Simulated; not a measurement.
# Lu2In2Se4O2, PBE: a self-consistent calculation at fixed positions

Program: an electronic-structure code (development build), plane waves with its own PAW datasets. The cell is a known structure type with other elements put in, at an estimated volume. It was generated, and needn't be a real material.

## Input

Lengths are in Å, energies in eV and positions fractional. Keys for the starting density, mixing and convergence are left out.

```yaml
crystal:
  lattice:
    - [4.011778, 0.0, 0.0]
    - [0.0, 4.016997, 0.0]
    - [0.0, 0.0, 12.769682]
  atoms:
    - { symbol: Lu, position: [0.25, 0.25, 0.09587] }
    - { symbol: Lu, position: [0.75, 0.75, 0.90413] }
    - { symbol: In, position: [0.25, 0.25, 0.6086] }
    - { symbol: In, position: [0.75, 0.75, 0.3914] }
    - { symbol: Se, position: [0.25, 0.25, 0.4125] }
    - { symbol: Se, position: [0.75, 0.75, 0.5875] }
    - { symbol: Se, position: [0.25, 0.25, 0.7944] }
    - { symbol: Se, position: [0.75, 0.75, 0.2056] }
    - { symbol: O, position: [0.75, 0.25, 0.0] }
    - { symbol: O, position: [0.25, 0.75, 0.0] }
kpoints:
  mp_grid: { grid: [5, 5, 2], shift: [0.5, 0.0, 0.0] }
magnetization:
  spin_polarized: false
scf:
  occupations: { method: fermi_dirac, width: 0.0127 }
  lower_state_search: "off"
hamiltonian:
  pseudopotentials: { kind: paw }
  xc: pbe
basis:
  ecutwfc: 420
```

## Result

- Free energy: -63682.4107 eV per cell, -6368.2411 eV per atom (its zero depends on the PAW datasets)
- Energy extrapolated to zero smearing: -63682.4107 eV per cell
- Valence electrons: 152
- k-points at the start of the run: 18
- Spin: not polarised

Electrons near each atom are the smooth valence density's integral over a sphere (radii in Å: Lu 1.40, In 1.40, Se 1.40, O 0.95). The spheres may overlap, only waves up to 11 Å⁻¹ are summed, and the values aren't ionic charges.

| Atom | Electrons |
|---|---|
| Lu 1 | 22.73 |
| Lu 2 | 22.73 |
| In 3 | 11.57 |
| In 4 | 11.57 |
| Se 5 | 15.13 |
| Se 6 | 15.13 |
| Se 7 | 15.13 |
| Se 8 | 15.13 |
| O 9 | 5.65 |
| O 10 | 5.65 |

Long-wave Fourier components of the smooth valence density, as its integral over the cell times exp(-iG·r), in electrons:

| h k l | d, Å | Re | Im |
|---|---|---|---|
| 0 0 1 | 12.770 | 14.5 | 0.00 |
| 0 0 2 | 6.385 | 20.6 | 0.00 |
| 0 0 3 | 4.257 | -7.35 | 0.00 |
| 0 1 1 | 3.832 | 0.53 | 0.00 |
| 0 1 -1 | 3.832 | -0.53 | 0.00 |
| 1 0 1 | 3.827 | 0.53 | 0.00 |
| 1 0 -1 | 3.827 | -0.53 | 0.00 |
| 0 1 2 | 3.400 | -17.0 | 0.00 |
| 0 1 -2 | 3.400 | 17.0 | 0.00 |
| 1 0 2 | 3.397 | -17.0 | 0.00 |
| 1 0 -2 | 3.397 | 17.0 | 0.00 |
| 0 0 4 | 3.192 | -34.6 | 0.00 |
| 0 1 3 | 2.921 | -55.8 | 0.00 |
| 0 1 -3 | 2.921 | 55.8 | 0.00 |

This state isn't known to be the ground state.
